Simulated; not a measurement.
# Nd4Bi4, PBE +U: a self-consistent calculation at fixed positions

Program: an electronic-structure code (development build), plane waves with its own PAW datasets. The cell is a slab in vacuum. It was generated, and needn't be a real material.

## Input

Lengths are in Å, energies in eV and positions fractional. Keys for the starting density, mixing and convergence are left out.

```yaml
crystal:
  lattice:
    - [4.509881, 0.0, 0.0]
    - [-0.009232, -6.405466, 0.0]
    - [0.0, 0.0, 24.07384793]
  atoms:
    - { symbol: Nd, position: [0.793561, 0.756424, 0.35308024], spin: 3.0 }
    - { symbol: Nd, position: [0.225951, 0.25966, 0.45615422], spin: 3.0 }
    - { symbol: Nd, position: [0.726403, 0.719004, 0.53742421], spin: 3.0 }
    - { symbol: Nd, position: [0.266697, 0.260959, 0.64691976], spin: 3.0 }
    - { symbol: Bi, position: [0.777118, 0.264178, 0.35468563] }
    - { symbol: Bi, position: [0.18381, 0.762423, 0.45504541] }
    - { symbol: Bi, position: [0.664858, 0.279381, 0.5521532] }
    - { symbol: Bi, position: [0.224608, 0.826398, 0.64056542] }
kpoints:
  mp_grid: { grid: [4, 3, 1], shift: [0.0, 0.0, 0.0] }
magnetization:
  spin_polarized: true
scf:
  occupations: { method: fermi_dirac, width: 0.0923 }
hamiltonian:
  pseudopotentials: { kind: paw }
  xc: pbe
  hubbard:
    projectors: all-electron-ortho-atomic
    sites: [{ species: Nd, l: f, u_eff: 4.88 }]
efield:
  axis: 3
  dipole_correction: true
  amplitude: 0.004
basis:
  ecutwfc: 420
```

## Result

- Free energy: -78909.9132 eV per cell, -9863.7392 eV per atom (its zero depends on the PAW datasets)
- Energy extrapolated to zero smearing: -78909.8181 eV per cell
- Valence electrons: 116
- k-points at the start of the run: 7
- Spin: collinear
- Total spin moment of the cell: about 13.2 μB

Electrons near each atom are the smooth valence density's integral over a sphere (radii in Å: Nd 1.40, Bi 1.40). The spheres may overlap, only waves up to 11 Å⁻¹ are summed, and the values aren't ionic charges. The spin moments are the program's own, from other spheres that don't overlap.

| Atom | Electrons | Spin moment, μB |
|---|---|---|
| Nd 1 | 11.60 | 3.61 |
| Nd 2 | 11.43 | 3.03 |
| Nd 3 | 11.52 | 2.99 |
| Nd 4 | 11.61 | 3.34 |
| Bi 5 | 12.94 | -0.03 |
| Bi 6 | 13.15 | -0.04 |
| Bi 7 | 13.14 | -0.04 |
| Bi 8 | 12.96 | -0.02 |

Long-wave Fourier components of the smooth valence density, as its integral over the cell times exp(-iG·r), in electrons:

| h k l | d, Å | Re | Im |
|---|---|---|---|
| 0 0 1 | 24.074 | -90.1 | -0.18 |
| 0 0 2 | 12.037 | 33.0 | -0.32 |
| 0 0 3 | 8.025 | 13.2 | 1.15 |
| 0 1 0 | 6.405 | 0.28 | -1.37 |
| 0 1 1 | 6.190 | 1.78 | 3.50 |
| 0 1 -1 | 6.190 | 0.59 | -2.97 |
| 0 0 4 | 6.019 | -21.7 | -1.21 |
| 0 1 2 | 5.655 | -5.79 | -1.02 |
| 0 1 -2 | 5.655 | -2.68 | 5.11 |
| 0 1 3 | 5.006 | 8.91 | -4.47 |
| 0 1 -3 | 5.006 | 3.30 | -2.81 |
| 0 0 5 | 4.815 | 0.53 | -0.05 |
| 1 0 0 | 4.510 | 4.11 | -0.84 |
| 1 0 1 | 4.433 | 19.1 | -5.69 |

This state isn't known to be the ground state. An open f shell has many self-consistent states, and a run often ends in a higher one.
